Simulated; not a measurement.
# Ni2C2O6In3Lu, PBE: a self-consistent calculation at fixed positions

Program: an electronic-structure code (development build), plane waves with its own PAW datasets. The cell is a stack of two films. It was generated, and needn't be a real material.

## Input

Lengths are in Å, energies in eV and positions fractional. Keys for the starting density, mixing and convergence are left out.

```yaml
crystal:
  lattice:
    - [4.577216, 0.01112, 0.005418]
    - [-0.016596, -6.814722, -0.006426]
    - [0.007899, 0.006277, 6.683887]
  atoms:
    - { symbol: Ni, position: [0.386092, 0.09252, 0.037893], spin: 2.0 }
    - { symbol: Ni, position: [0.38786, 0.578923, 0.072499], spin: -2.0 }
    - { symbol: C, position: [0.864732, 0.317207, 0.050741] }
    - { symbol: C, position: [0.864818, 0.855447, 0.042052] }
    - { symbol: O, position: [0.7487, 0.460601, 0.191186] }
    - { symbol: O, position: [0.143629, 0.33975, 0.057592] }
    - { symbol: O, position: [0.246462, 0.634519, 0.360077] }
    - { symbol: O, position: [0.502098, 0.136294, 0.375287] }
    - { symbol: O, position: [0.58341, 0.831533, 0.049874] }
    - { symbol: O, position: [0.982272, 0.958111, 0.173004] }
    - { symbol: In, position: [0.249734, 0.787782, 0.58561] }
    - { symbol: In, position: [0.731428, 0.05058, 0.824389] }
    - { symbol: In, position: [0.738161, 0.541259, 0.826643] }
    - { symbol: Lu, position: [0.248478, 0.28434, 0.600357] }
kpoints:
  mp_grid: { grid: [4, 3, 3], shift: [0.5, 0.0, 0.0] }
magnetization:
  spin_polarized: true
scf:
  occupations: { method: gaussian, width: 0.0102 }
hamiltonian:
  pseudopotentials: { kind: paw }
  xc: pbe
basis:
  ecutwfc: 420
```

## Result

- Free energy: -47097.9330 eV per cell, -3364.1381 eV per atom (its zero depends on the PAW datasets)
- Energy extrapolated to zero smearing: -47097.9329 eV per cell
- Valence electrons: 144
- k-points at the start of the run: 18
- Spin: collinear
- Total spin moment of the cell: about -0.7 μB

Electrons near each atom are the smooth valence density's integral over a sphere (radii in Å: Ni 1.38, C 1.06, O 0.95, In 1.40, Lu 1.40). The spheres may overlap, only waves up to 11 Å⁻¹ are summed, and the values aren't ionic charges. The spin moments are the program's own, from other spheres that don't overlap.

| Atom | Electrons | Spin moment, μB |
|---|---|---|
| Ni 1 | 17.80 | 0.36 |
| Ni 2 | 17.91 | -0.80 |
| C 3 | 4.73 | 0.00 |
| C 4 | 5.41 | -0.01 |
| O 5 | 5.67 | -0.06 |
| O 6 | 5.95 | -0.02 |
| O 7 | 5.65 | -0.05 |
| O 8 | 5.47 | 0.03 |
| O 9 | 6.00 | -0.01 |
| O 10 | 5.91 | -0.01 |
| In 11 | 11.75 | 0.00 |
| In 12 | 11.95 | 0.00 |
| In 13 | 11.66 | 0.00 |
| Lu 14 | 22.79 | 0.00 |

Long-wave Fourier components of the smooth valence density, as its integral over the cell times exp(-iG·r), in electrons:

| h k l | d, Å | Re | Im |
|---|---|---|---|
| 0 1 0 | 6.815 | -2.64 | -13.2 |
| 0 0 1 | 6.684 | 28.0 | 3.48 |
| 0 1 -1 | 4.776 | -6.14 | 4.29 |
| 0 1 1 | 4.767 | 11.1 | 8.67 |
| 1 0 0 | 4.577 | -23.0 | -27.6 |
| 1 -1 0 | 3.808 | 8.71 | 5.16 |
| 1 1 0 | 3.791 | -12.2 | 4.58 |
| 1 0 1 | 3.781 | -18.6 | 25.6 |
| 1 0 -1 | 3.772 | -9.45 | 16.2 |
| 0 2 0 | 3.407 | 3.85 | -15.5 |
| 0 0 2 | 3.342 | 25.2 | -34.3 |
| 1 -1 1 | 3.313 | 0.68 | 10.1 |
| 1 -1 -1 | 3.305 | 1.45 | -1.47 |
| 1 1 1 | 3.299 | 2.36 | -20.3 |

This state isn't known to be the ground state.
